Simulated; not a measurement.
# Sn2Lu2Au2, a composed functional: a self-consistent calculation at fixed positions

Program: an electronic-structure code (development build), plane waves with its own PAW datasets. The cell is a known structure type with other elements put in, then strained and with its atoms displaced. It was generated, and needn't be a real material.

## Input

Lengths are in Å, energies in eV and positions fractional. Keys for the starting density, mixing and convergence are left out.

```yaml
crystal:
  lattice:
    - [4.420106, -0.07131, 0.036404]
    - [-2.271809, 4.012484, 0.003344]
    - [0.056802, 0.03882, 6.747672]
  atoms:
    - { symbol: Sn, position: [0.297021, 0.635866, 0.277599] }
    - { symbol: Sn, position: [0.704865, 0.304241, 0.774319] }
    - { symbol: Lu, position: [0.059906, 0.008981, 0.981013] }
    - { symbol: Lu, position: [0.004379, 0.009284, 0.496421] }
    - { symbol: Au, position: [0.341234, 0.64405, 0.70412] }
    - { symbol: Au, position: [0.652144, 0.374144, 0.181954] }
kpoints:
  mp_grid: { grid: [3, 3, 2], shift: [0, 0, 0] }
magnetization:
  spin_polarized: false
scf:
  occupations: { method: fermi_dirac }
hamiltonian:
  pseudopotentials: { kind: paw }
  xc:
    exchange: pbe
    correlation: pbe
    exx: { coeff: 0.3, omega: 0.196 }
basis:
  ecutwfc: 420
```

## Result

The hybrid ran on the mesh above. Its free energy and density were then corrected to a 5×5×3 mesh, by adding the change that a PBE run showed between the two meshes.

- Free energy: -67831.3050 eV per cell, -11305.2175 eV per atom (its zero depends on the PAW datasets)
- Valence electrons: 116
- k-points at the start of the run: 10
- Spin: not polarised

Electrons near each atom are the smooth valence density's integral over a sphere (radii in Å: Sn 1.40, Lu 1.40, Au 1.40). The spheres may overlap, only waves up to 11 Å⁻¹ are summed, and the values aren't ionic charges.

| Atom | Electrons |
|---|---|
| Sn 1 | 12.64 |
| Sn 2 | 12.71 |
| Lu 3 | 23.03 |
| Lu 4 | 22.96 |
| Au 5 | 18.23 |
| Au 6 | 18.25 |

Long-wave Fourier components of the smooth valence density, as the integral over the cell of the density times exp(-iG·r), in electrons:

| h k l | d, Å | Re | Im |
|---|---|---|---|
| 0 0 1 | 6.747 | 1.84 | 3.06 |
| 0 1 0 | 3.975 | 10.5 | -3.09 |
| 1 -1 0 | 3.915 | 17.7 | -3.51 |
| 1 0 0 | 3.811 | 16.1 | -7.98 |
| 0 1 1 | 3.442 | -3.97 | -3.97 |
| 0 1 -1 | 3.408 | 1.86 | -14.5 |
| 1 -1 1 | 3.400 | -11.0 | -20.1 |
| 0 0 2 | 3.373 | -0.24 | -5.82 |
| 1 -1 -1 | 3.373 | 8.83 | -14.3 |
| 1 0 1 | 3.347 | 1.30 | 5.83 |
| 1 0 -1 | 3.290 | -6.10 | 2.21 |
| 0 1 2 | 2.587 | 46.5 | 8.45 |
| 1 -1 2 | 2.567 | 40.7 | -3.20 |
| 0 1 -2 | 2.558 | 47.3 | -13.0 |

This state isn't known to be the ground state.
